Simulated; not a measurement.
# Zn2Ce2, PBE: a self-consistent calculation at fixed positions

Program: an electronic-structure code (development build), plane waves with its own PAW datasets. The cell matches entry 9008826 of the Crystallography Open Database, at 0.965 times its volume per atom.

## Input

Lengths are in Å, energies in eV and positions fractional. Keys for the starting density, mixing and convergence are left out.

```yaml
crystal:
  lattice:
    - [3.65609626, 0.0, 0.0]
    - [0.0, 7.31219252, 0.0]
    - [0.0, 0.0, 3.65609626]
  atoms:
    - { symbol: Zn, position: [0.0, 0.0, 0.0], spin: 0.0 }
    - { symbol: Zn, position: [0.0, 0.5, 0.0], spin: 0.0 }
    - { symbol: Ce, position: [0.5, 0.25, 0.5], spin: 1.0 }
    - { symbol: Ce, position: [0.5, 0.75, 0.5], spin: -1.0 }
kpoints:
  mp_grid: { grid: [5, 3, 5], shift: [0.0, 0.0, 0.0] }
magnetization:
  spin_polarized: true
scf:
  occupations: { method: fermi_dirac }
hamiltonian:
  pseudopotentials: { kind: paw }
  xc: pbe
basis:
  ecutwfc: 420
```

## Result

- Free energy: -19790.2019 eV per cell, -4947.5505 eV per atom (its zero depends on the PAW datasets)
- Energy extrapolated to zero smearing: -19789.9823 eV per cell
- Valence electrons: 48
- k-points at the start of the run: 12
- Spin: collinear
- Total spin moment of the cell: about 0.0 μB

Electrons near each atom are the smooth valence density's integral over a sphere (radii in Å: Zn 1.40, Ce 1.40). The spheres may overlap, only waves up to 11 Å⁻¹ are summed, and the values aren't ionic charges. The spin moments are the program's own, from other spheres that don't overlap.

| Atom | Electrons | Spin moment, μB |
|---|---|---|
| Zn 1 | 11.16 | 0.00 |
| Zn 2 | 11.16 | 0.00 |
| Ce 3 | 9.45 | 0.73 |
| Ce 4 | 9.45 | -0.73 |

Long-wave Fourier components of the smooth valence density, as its integral over the cell times exp(-iG·r), in electrons:

| h k l | d, Å | Re | Im |
|---|---|---|---|
| 0 0 1 | 3.656 | 6.56 | 0.00 |
| 0 2 0 | 3.656 | 6.56 | 0.00 |
| 1 0 0 | 3.656 | 6.56 | 0.00 |
| 0 2 1 | 2.585 | 22.1 | 0.00 |
| 0 2 -1 | 2.585 | 22.1 | 0.00 |
| 1 0 1 | 2.585 | 22.1 | 0.00 |
| 1 0 -1 | 2.585 | 22.1 | 0.00 |
| 1 2 0 | 2.585 | 22.1 | 0.00 |
| 1 -2 0 | 2.585 | 22.1 | 0.00 |
| 1 2 1 | 2.111 | 9.20 | 0.00 |
| 1 2 -1 | 2.111 | 9.20 | 0.00 |
| 1 -2 1 | 2.111 | 9.20 | 0.00 |
| 1 -2 -1 | 2.111 | 9.20 | 0.00 |
| 0 0 2 | 1.828 | 13.7 | 0.00 |

This state isn't known to be the ground state. An open f shell has many self-consistent states, and a run often ends in a higher one.
